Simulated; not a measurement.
# SmO6Eu2Re, a composed functional: a self-consistent calculation at fixed positions

Program: an electronic-structure code (development build), plane waves with its own PAW datasets. The cell is a known structure type with other elements put in, at an estimated volume. It was generated, and needn't be a real material.

## Input

Lengths are in Å, energies in eV and positions fractional. Keys for the starting density, mixing and convergence are left out.

```yaml
crystal:
  lattice:
    - [0.0, 4.120671, 4.120671]
    - [4.120671, 0.0, 4.120671]
    - [4.120671, 4.120671, 0.0]
  atoms:
    - { symbol: Sm, position: [0.5, 0.5, 0.5] }
    - { symbol: O, position: [0.75, 0.25, 0.25] }
    - { symbol: O, position: [0.25, 0.75, 0.25] }
    - { symbol: O, position: [0.25, 0.75, 0.75] }
    - { symbol: O, position: [0.75, 0.25, 0.75] }
    - { symbol: O, position: [0.25, 0.25, 0.75] }
    - { symbol: O, position: [0.75, 0.75, 0.25] }
    - { symbol: Eu, position: [0.25, 0.25, 0.25] }
    - { symbol: Eu, position: [0.75, 0.75, 0.75] }
    - { symbol: Re, position: [0.0, 0.0, 0.0] }
kpoints:
  mp_grid: { grid: [4, 4, 4], shift: [0.0, 0.0, 0.0] }
magnetization:
  spin_polarized: false
scf:
  occupations: { method: fermi_dirac }
  lower_state_search: "off"
hamiltonian:
  pseudopotentials: { kind: paw }
  xc: { exchange: { rpbe: 0.49, rpw86: 0.51 }, correlation: lda }
total_charge: -1
basis:
  ecutwfc: 420
```

## Result

- Free energy: -40556.4277 eV per cell, -4055.6428 eV per atom (its zero depends on the PAW datasets)
- Energy extrapolated to zero smearing: -40555.9096 eV per cell
- Valence electrons: 102
- k-points at the start of the run: 8
- Spin: not polarised

Electrons near each atom are the smooth valence density's integral over a sphere (radii in Å: Sm 1.40, O 0.95, Eu 1.40, Re 1.40). The spheres may overlap, only waves up to 11 Å⁻¹ are summed, and the values aren't ionic charges.

| Atom | Electrons |
|---|---|
| Sm 1 | 14.80 |
| O 2 | 5.79 |
| O 3 | 5.79 |
| O 4 | 5.79 |
| O 5 | 5.79 |
| O 6 | 5.79 |
| O 7 | 5.79 |
| Eu 8 | 14.76 |
| Eu 9 | 14.76 |
| Re 10 | 14.03 |

Long-wave Fourier components of the smooth valence density, as its integral over the cell times exp(-iG·r), in electrons:

| h k l | d, Å | Re | Im |
|---|---|---|---|
| 0 0 1 | 4.758 | -0.70 | 0.00 |
| 0 1 0 | 4.758 | -0.70 | 0.00 |
| 1 0 0 | 4.758 | -0.70 | 0.00 |
| 1 1 1 | 4.758 | -0.70 | 0.00 |
| 0 1 1 | 4.121 | 8.12 | 0.00 |
| 1 0 1 | 4.121 | 8.12 | 0.00 |
| 1 1 0 | 4.121 | 8.12 | 0.00 |
| 0 1 -1 | 2.914 | 26.5 | 0.00 |
| 1 0 -1 | 2.914 | 26.5 | 0.00 |
| 1 1 2 | 2.914 | 26.5 | 0.00 |
| 1 2 1 | 2.914 | 26.5 | 0.00 |
| 1 -1 0 | 2.914 | 26.5 | 0.00 |
| 2 1 1 | 2.914 | 26.5 | 0.00 |
| 0 1 2 | 2.485 | -0.50 | 0.00 |

A later search on this cell and these settings reached a state 19 meV per atom lower, so the state above isn't the ground state.
